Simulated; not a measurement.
# F6CdTi, r2SCAN: a self-consistent calculation at fixed positions

Program: an electronic-structure code (development build), plane waves with its own PAW datasets. The cell matches entry 1527894 of the Crystallography Open Database, at 1.027 times its volume per atom.

## Input

Lengths are in Å, energies in eV and positions fractional. Keys for the starting density, mixing and convergence are left out.

```yaml
crystal:
  lattice:
    - [5.407145, 0.0, 0.0]
    - [-2.703573, 4.682729, 0.0]
    - [-2.703573, 1.56091, 4.771604]
  atoms:
    - { symbol: F, position: [0.385, 0.96, 0.21] }
    - { symbol: F, position: [0.04, 0.215, 0.21] }
    - { symbol: F, position: [0.785, 0.615, 0.21] }
    - { symbol: F, position: [0.615, 0.04, 0.79] }
    - { symbol: F, position: [0.96, 0.785, 0.79] }
    - { symbol: F, position: [0.215, 0.385, 0.79] }
    - { symbol: Cd, position: [0.0, 0.0, 0.0] }
    - { symbol: Ti, position: [0.5, 0.5, 0.5] }
kpoints:
  mp_grid: { grid: [4, 4, 4], shift: [0.0, 0.0, 0.0] }
magnetization:
  spin_polarized: false
scf:
  occupations: { method: gaussian, width: 0.0434 }
  lower_state_search: "off"
hamiltonian:
  pseudopotentials: { kind: paw }
  xc: r2scan
total_charge: -1
basis:
  ecutwfc: 500
```

## Result

- Free energy: -15623.7675 eV per cell, -1952.9709 eV per atom (its zero depends on the PAW datasets)
- Energy extrapolated to zero smearing: -15623.7527 eV per cell
- Valence electrons: 75
- k-points at the start of the run: 14
- Spin: not polarised

Electrons near each atom are the smooth valence density's integral over a sphere (radii in Å: F 0.96, Cd 1.40, Ti 1.40). The spheres may overlap, only waves up to 11 Å⁻¹ are summed, and the values aren't ionic charges.

| Atom | Electrons |
|---|---|
| F 1 | 6.77 |
| F 2 | 6.77 |
| F 3 | 6.77 |
| F 4 | 6.77 |
| F 5 | 6.77 |
| F 6 | 6.77 |
| Cd 7 | 20.28 |
| Ti 8 | 10.08 |

Long-wave Fourier components of the smooth valence density, as its integral over the cell times exp(-iG·r), in electrons:

| h k l | d, Å | Re | Im |
|---|---|---|---|
| 0 0 1 | 4.772 | 17.2 | 0.00 |
| 1 -1 -1 | 4.451 | 13.0 | 0.00 |
| 1 0 0 | 4.451 | 13.0 | 0.00 |
| 0 1 0 | 4.451 | 13.0 | 0.00 |
| 1 0 -1 | 3.919 | 24.3 | 0.00 |
| 1 -1 0 | 3.919 | 24.3 | 0.00 |
| 0 1 1 | 3.919 | 24.3 | 0.00 |
| 0 1 -1 | 2.843 | 21.7 | 0.00 |
| 1 0 1 | 2.843 | 21.7 | 0.00 |
| 1 -1 -2 | 2.843 | 21.7 | 0.00 |
| 2 -1 -1 | 2.704 | 4.60 | 0.00 |
| 1 -2 -1 | 2.704 | 4.60 | 0.00 |
| 1 1 0 | 2.704 | 4.60 | 0.00 |
| 1 0 -2 | 2.443 | 1.50 | 0.00 |

This state isn't known to be the ground state.
